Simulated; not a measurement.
# Fe4C4O12, PBE +U: a self-consistent calculation at fixed positions

Program: an electronic-structure code (development build), plane waves with its own PAW datasets. The cell matches entry 9016599 of the Crystallography Open Database, at 1.001 times its volume per atom.

## Input

Lengths are in Å, energies in eV and positions fractional. Keys for the starting density, mixing and convergence are left out.

```yaml
crystal:
  lattice:
    - [0.0, 2.64233092, 9.53008966]
    - [4.57664703, 0.0, 0.0]
    - [0.0, -2.64233092, 4.76504483]
  atoms:
    - { symbol: Fe, position: [0.0, 0.0, 0.0] }
    - { symbol: Fe, position: [0.5, 0.5, 0.0] }
    - { symbol: Fe, position: [0.0, 0.5, 0.5] }
    - { symbol: Fe, position: [0.5, 0.0, 0.5] }
    - { symbol: C, position: [0.25, 0.0, 0.25] }
    - { symbol: C, position: [0.75, 0.5, 0.25] }
    - { symbol: C, position: [0.25, 0.5, 0.75] }
    - { symbol: C, position: [0.75, 0.0, 0.75] }
    - { symbol: O, position: [0.25, 0.2777, 0.25] }
    - { symbol: O, position: [0.75, 0.7777, 0.25] }
    - { symbol: O, position: [0.38885, 0.86115, 0.9723] }
    - { symbol: O, position: [0.88885, 0.36115, 0.9723] }
    - { symbol: O, position: [0.11115, 0.86115, 0.5277] }
    - { symbol: O, position: [0.61115, 0.36115, 0.5277] }
    - { symbol: O, position: [0.25, 0.2223, 0.75] }
    - { symbol: O, position: [0.75, 0.7223, 0.75] }
    - { symbol: O, position: [0.11115, 0.63885, 0.0277] }
    - { symbol: O, position: [0.61115, 0.13885, 0.0277] }
    - { symbol: O, position: [0.38885, 0.63885, 0.4723] }
    - { symbol: O, position: [0.88885, 0.13885, 0.4723] }
kpoints:
  mp_grid: { grid: [3, 4, 5], shift: [0.5, 0.5, 0.0] }
magnetization:
  spin_polarized: true
scf:
  occupations: { method: fermi_dirac, width: 0.1428 }
hamiltonian:
  pseudopotentials: { kind: paw }
  xc: pbe
  hubbard: { projectors: atomic, sites: [{ species: Fe, l: d, u_eff: 4.1 }] }
basis:
  ecutwfc: 420
```

## Result

- Free energy: -25722.9298 eV per cell, -1286.1465 eV per atom (its zero depends on the PAW datasets)
- Energy extrapolated to zero smearing: -25722.9297 eV per cell
- Valence electrons: 152
- k-points at the start of the run: 30 (the crystal's symmetry wasn't imposed)
- Spin: collinear
- Total spin moment of the cell: about 0.0 μB

Electrons near each atom are the smooth valence density's integral over a sphere (radii in Å: Fe 1.40, C 1.06, O 0.95). The spheres may overlap, only waves up to 11 Å⁻¹ are summed, and the values aren't ionic charges. The spin moments are the program's own, from other spheres that don't overlap.

| Atom | Electrons | Spin moment, μB |
|---|---|---|
| Fe 1 | 15.74 | -3.38 |
| Fe 2 | 15.74 | -3.38 |
| Fe 3 | 15.74 | 3.38 |
| Fe 4 | 15.74 | 3.38 |
| C 5 | 6.16 | 0.00 |
| C 6 | 6.16 | 0.00 |
| C 7 | 6.16 | 0.00 |
| C 8 | 6.16 | 0.00 |
| O 9 | 6.06 | 0.00 |
| O 10 | 6.06 | 0.00 |
| O 11 | 6.06 | 0.00 |
| O 12 | 6.06 | 0.00 |
| O 13 | 6.06 | 0.00 |
| O 14 | 6.06 | 0.00 |
| O 15 | 6.06 | 0.00 |
| O 16 | 6.06 | 0.00 |
| O 17 | 6.06 | 0.00 |
| O 18 | 6.06 | 0.00 |
| O 19 | 6.06 | 0.00 |
| O 20 | 6.06 | 0.00 |

Long-wave Fourier components of the smooth valence density, as its integral over the cell times exp(-iG·r), in electrons:

| h k l | d, Å | Re | Im |
|---|---|---|---|
| 1 1 0 | 3.819 | 0.06 | 0.00 |
| 1 -1 0 | 3.819 | -0.06 | 0.00 |
| 2 0 0 | 3.466 | 26.6 | 0.00 |
| 1 1 1 | 3.466 | 26.8 | 0.00 |
| 1 -1 1 | 3.466 | 26.8 | 0.00 |
| 2 0 2 | 2.654 | 59.9 | 0.00 |
| 3 1 1 | 2.654 | 59.9 | 0.00 |
| 3 -1 1 | 2.654 | 59.9 | 0.00 |
| 4 0 2 | 2.382 | -11.5 | 0.00 |
| 3 1 2 | 2.319 | 0.38 | 0.00 |
| 3 -1 2 | 2.319 | -0.38 | 0.00 |
| 1 1 -1 | 2.288 | 24.8 | 0.00 |
| 1 -1 -1 | 2.288 | 24.8 | 0.00 |
| 0 2 0 | 2.288 | 25.0 | 0.00 |

This state isn't known to be the ground state.
